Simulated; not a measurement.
# Co2I2S2, a composed functional: a self-consistent calculation at fixed positions

Program: an electronic-structure code (development build), plane waves with its own PAW datasets. The cell is a known structure type with other elements put in, then strained and with its atoms displaced. It was generated, and needn't be a real material.

## Input

Lengths are in Å, energies in eV and positions fractional. Keys for the starting density, mixing and convergence are left out.

```yaml
crystal:
  lattice:
    - [5.085891, 0.063563, -0.039916]
    - [0.076395, 6.614121, -0.009369]
    - [-0.042207, -0.005867, 3.823304]
  atoms:
    - { symbol: Co, position: [0.241661, 0.0042, 0.265781], spin: 3.0 }
    - { symbol: Co, position: [0.740252, 0.49481, 0.76812], spin: -3.0 }
    - { symbol: I, position: [0.053968, 0.38702, 0.237661], spin: 0.0 }
    - { symbol: I, position: [0.893498, 0.859707, 0.655323], spin: 0.0 }
    - { symbol: S, position: [0.40731, 0.647306, 0.231161], spin: 0.0 }
    - { symbol: S, position: [0.570889, 0.138738, 0.692525], spin: 0.0 }
kpoints:
  mp_grid: { grid: [4, 3, 5], shift: [0, 0, 0] }
magnetization:
  spin_polarized: true
scf:
  occupations: { method: gaussian, width: 0.1063 }
hamiltonian:
  pseudopotentials: { kind: paw }
  xc:
    exchange: pbe
    correlation: pbe
    exx: { coeff: 0.257, omega: 0.175 }
basis:
  ecutwfc: 420
```

## Result

- Free energy: -27088.1944 eV per cell, -4514.6991 eV per atom (its zero depends on the PAW datasets)
- Energy extrapolated to zero smearing: -27088.1944 eV per cell
- Valence electrons: 80
- k-points at the start of the run: 31
- Spin: collinear
- Total spin moment of the cell: about 0.0 μB

Electrons near each atom are the smooth valence density's integral over a sphere (radii in Å: Co 1.39, I 1.40, S 1.32). The spheres may overlap, only waves up to 11 Å⁻¹ are summed, and the values aren't ionic charges. The spin moments are the program's own, from other spheres that don't overlap.

| Atom | Electrons | Spin moment, μB |
|---|---|---|
| Co 1 | 16.28 | 1.96 |
| Co 2 | 16.40 | -1.92 |
| I 3 | 15.17 | -0.03 |
| I 4 | 15.19 | 0.01 |
| S 5 | 5.23 | -0.02 |
| S 6 | 5.28 | 0.01 |

Long-wave Fourier components of the smooth valence density, as its integral over the cell times exp(-iG·r), in electrons:

| h k l | d, Å | Re | Im |
|---|---|---|---|
| 0 1 0 | 6.613 | -1.60 | 1.03 |
| 1 0 0 | 5.084 | 15.8 | 3.43 |
| 1 1 0 | 4.078 | -6.93 | -18.2 |
| 1 -1 0 | 3.985 | 4.15 | -18.1 |
| 0 0 1 | 3.823 | -6.41 | -2.24 |
| 0 1 -1 | 3.313 | 1.16 | 4.53 |
| 0 2 0 | 3.306 | 24.5 | 15.6 |
| 0 1 1 | 3.306 | -17.7 | -12.9 |
| 1 0 -1 | 3.083 | 33.2 | 2.78 |
| 1 0 1 | 3.028 | -39.4 | -5.97 |
| 1 1 -1 | 2.813 | 13.8 | -13.6 |
| 1 2 0 | 2.803 | -3.57 | 18.7 |
| 1 -1 -1 | 2.777 | -17.6 | -7.37 |
| 1 1 1 | 2.766 | -14.0 | 0.60 |

This state isn't known to be the ground state.
